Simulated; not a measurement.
# Ge2Au2Y2, a composed functional: a self-consistent calculation at fixed positions

Program: an electronic-structure code (development build), plane waves with its own PAW datasets. The cell is strained, with displaced atoms. It was generated, and needn't be a real material.

## Input

Lengths are in Å, energies in eV and positions fractional. Keys for the starting density, mixing and convergence are left out.

```yaml
crystal:
  lattice:
    - [2.250458, 3.904159, -0.063886]
    - [-2.154124, 3.848541, -0.101296]
    - [0.061999, -0.158051, 7.264725]
  atoms:
    - { symbol: Ge, position: [0.421106, 0.353489, 0.843436] }
    - { symbol: Ge, position: [0.632226, 0.64108, 0.321855] }
    - { symbol: Au, position: [0.356833, 0.247509, 0.229097] }
    - { symbol: Au, position: [0.694092, 0.690652, 0.752625] }
    - { symbol: "Y", position: [0.962416, 0.018964, 0.053776] }
    - { symbol: "Y", position: [0.917893, 0.043002, 0.526121] }
kpoints:
  mp_grid: { grid: [5, 5, 3], shift: [0.5, 0.0, 0.0] }
magnetization:
  spin_polarized: false
scf:
  occupations: { method: cold, width: 0.1656 }
  lower_state_search: "off"
hamiltonian:
  pseudopotentials: { kind: paw }
  xc: { exchange: { rpw86: 0.38, pbe: 0.62 }, correlation: pbesol }
basis:
  ecutwfc: 420
```

## Result

- Free energy: -42760.7015 eV per cell, -7126.7836 eV per atom (its zero depends on the PAW datasets)
- Energy extrapolated to zero smearing: -42760.7003 eV per cell
- Valence electrons: 88
- k-points at the start of the run: 38
- Spin: not polarised

Electrons near each atom are the smooth valence density's integral over a sphere (radii in Å: Ge 1.40, Au 1.40, Y 1.40). The spheres may overlap, only waves up to 11 Å⁻¹ are summed, and the values aren't ionic charges.

| Atom | Electrons |
|---|---|
| Ge 1 | 13.18 |
| Ge 2 | 13.20 |
| Au 3 | 18.11 |
| Au 4 | 18.03 |
| Y 5 | 9.09 |
| Y 6 | 8.95 |

Long-wave Fourier components of the smooth valence density, as the integral over the cell of the density times exp(-iG·r), in electrons:

| h k l | d, Å | Re | Im |
|---|---|---|---|
| 0 0 1 | 7.259 | 3.70 | -2.28 |
| 1 1 0 | 3.873 | -8.40 | 1.67 |
| 1 0 0 | 3.871 | -18.3 | 10.1 |
| 0 1 0 | 3.786 | -5.43 | -3.75 |
| 0 0 2 | 3.629 | -26.3 | 9.17 |
| 1 1 -1 | 3.480 | 1.35 | 8.35 |
| 1 0 -1 | 3.424 | 8.50 | -10.0 |
| 0 1 -1 | 3.409 | 10.2 | -3.40 |
| 1 0 1 | 3.407 | -14.0 | -7.69 |
| 1 1 1 | 3.357 | -1.49 | 12.4 |
| 0 1 1 | 3.308 | -11.2 | -13.8 |
| 1 1 -2 | 2.707 | 22.8 | 6.51 |
| 0 1 -2 | 2.669 | 19.5 | 11.3 |
| 1 0 -2 | 2.655 | 26.0 | 13.1 |

This state isn't known to be the ground state.
